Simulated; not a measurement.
# In2, PBE: a self-consistent calculation at fixed positions

Program: an electronic-structure code (development build), plane waves with its own PAW datasets. The system is an isolated atom, molecule or cluster in a periodic box.

## Input

Lengths are in Å, energies in eV and positions fractional. Keys for the starting density, mixing and convergence are left out.

```yaml
crystal:
  lattice:
    - [7.613219, 0.0, 0.0]
    - [0.0, 7.129854, 0.0]
    - [0.0, 0.0, 10.87122]
  atoms:
    - { symbol: In, position: [0.14032, 0.279377, 0.879024] }
    - { symbol: In, position: [0.907088, 0.348076, 0.114688] }
kpoints:
  mp_grid: { grid: [1, 1, 1], shift: [0.0, 0.0, 0.0] }
magnetization:
  spin_polarized: false
scf:
  occupations: { method: fermi_dirac }
  lower_state_search: "off"
hamiltonian:
  pseudopotentials: { kind: paw }
  xc: pbe
basis:
  ecutwfc: 420
```

## Result

- Free energy: -11192.2905 eV per cell, -5596.1453 eV per atom (its zero depends on the PAW datasets)
- Energy extrapolated to zero smearing: -11192.1373 eV per cell
- Valence electrons: 26
- k-points at the start of the run: 1
- Spin: not polarised

Electrons near each atom are the smooth valence density's integral over a sphere (radii in Å: In 1.40). The spheres may overlap, only waves up to 11 Å⁻¹ are summed, and the values aren't ionic charges.

| Atom | Electrons |
|---|---|
| In 1 | 11.28 |
| In 2 | 11.28 |

Long-wave Fourier components of the smooth valence density, as its integral over the cell times exp(-iG·r), in electrons:

| h k l | d, Å | Re | Im |
|---|---|---|---|
| 0 0 1 | 10.871 | 18.0 | 0.36 |
| 1 0 0 | 7.613 | 17.1 | -2.57 |
| 0 1 0 | 7.130 | -8.81 | -20.8 |
| 1 0 1 | 6.236 | 22.2 | -2.89 |
| 1 0 -1 | 6.236 | 2.04 | -0.35 |
| 0 1 1 | 5.962 | -4.70 | -11.7 |
| 0 1 -1 | 5.962 | -7.79 | -17.4 |
| 0 0 2 | 5.436 | 1.85 | 0.07 |
| 1 1 0 | 5.204 | -9.59 | -15.7 |
| 1 -1 0 | 5.204 | -3.04 | 11.8 |
| 1 1 1 | 4.694 | -10.0 | -17.1 |
| 1 1 -1 | 4.694 | -3.33 | -5.20 |
| 1 -1 1 | 4.694 | -5.31 | 19.1 |
| 1 -1 -1 | 4.694 | 0.55 | -2.31 |

This state isn't known to be the ground state.
